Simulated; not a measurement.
# Al4Se4, LDA: a self-consistent calculation at fixed positions

Program: an electronic-structure code (development build), plane waves with its own PAW datasets. The cell is a known structure type with other elements put in, then strained and with its atoms displaced. It was generated, and needn't be a real material.

## Input

Lengths are in Å, energies in eV and positions fractional. Keys for the starting density, mixing and convergence are left out.

```yaml
crystal:
  lattice:
    - [1.832772, 3.255505, 0.030836]
    - [-1.769143, 3.218768, 0.033235]
    - [-0.010204, 0.157326, 15.524758]
  atoms:
    - { symbol: Al, position: [0.958599, 0.998941, 0.07322] }
    - { symbol: Al, position: [0.991868, 0.021372, 0.931237] }
    - { symbol: Se, position: [0.331983, 0.334256, 0.639434] }
    - { symbol: Se, position: [0.322771, 0.345552, 0.350318] }
    - { symbol: Se, position: [0.653356, 0.677543, 0.152308] }
    - { symbol: Se, position: [0.6834, 0.677749, 0.847922] }
    - { symbol: Al, position: [0.648476, 0.665999, 0.575722] }
    - { symbol: Al, position: [0.625483, 0.662326, 0.424046] }
kpoints:
  mp_grid: { grid: [6, 6, 2], shift: [0.5, 0.5, 0.5] }
magnetization:
  spin_polarized: false
scf:
  occupations: { method: fermi_dirac }
  lower_state_search: "off"
hamiltonian:
  pseudopotentials: { kind: paw }
  xc: lda
basis:
  ecutwfc: 420
```

## Result

- Free energy: -23588.9077 eV per cell, -2948.6135 eV per atom (its zero depends on the PAW datasets)
- Energy extrapolated to zero smearing: -23588.9062 eV per cell
- Valence electrons: 76
- k-points at the start of the run: 36
- Spin: not polarised

Electrons near each atom are the smooth valence density's integral over a sphere (radii in Å: Al 1.40, Se 1.40). The spheres may overlap, only waves up to 11 Å⁻¹ are summed, and the values aren't ionic charges.

| Atom | Electrons |
|---|---|
| Al 1 | 2.40 |
| Al 2 | 2.34 |
| Se 3 | 15.29 |
| Se 4 | 15.20 |
| Se 5 | 15.15 |
| Se 6 | 15.11 |
| Al 7 | 2.52 |
| Al 8 | 2.38 |

Long-wave Fourier components of the smooth valence density, as its integral over the cell times exp(-iG·r), in electrons:

| h k l | d, Å | Re | Im |
|---|---|---|---|
| 0 0 1 | 15.522 | -1.12 | -0.72 |
| 0 0 2 | 7.761 | -11.7 | -0.49 |
| 0 0 3 | 5.174 | -1.25 | 2.44 |
| 0 0 4 | 3.881 | -42.2 | -2.78 |
| 1 1 0 | 3.236 | -23.5 | -0.11 |
| 1 1 1 | 3.181 | 0.69 | -23.1 |
| 1 0 0 | 3.174 | -21.3 | 0.84 |
| 1 1 -1 | 3.155 | 1.64 | -20.3 |
| 0 1 0 | 3.120 | -21.3 | 2.21 |
| 1 0 1 | 3.115 | 0.65 | 24.1 |
| 1 0 -1 | 3.105 | 3.47 | 21.5 |
| 0 0 5 | 3.104 | 5.32 | 0.67 |
| 0 1 1 | 3.066 | 3.37 | 22.9 |
| 0 1 -1 | 3.053 | 3.32 | 21.3 |

This state isn't known to be the ground state.
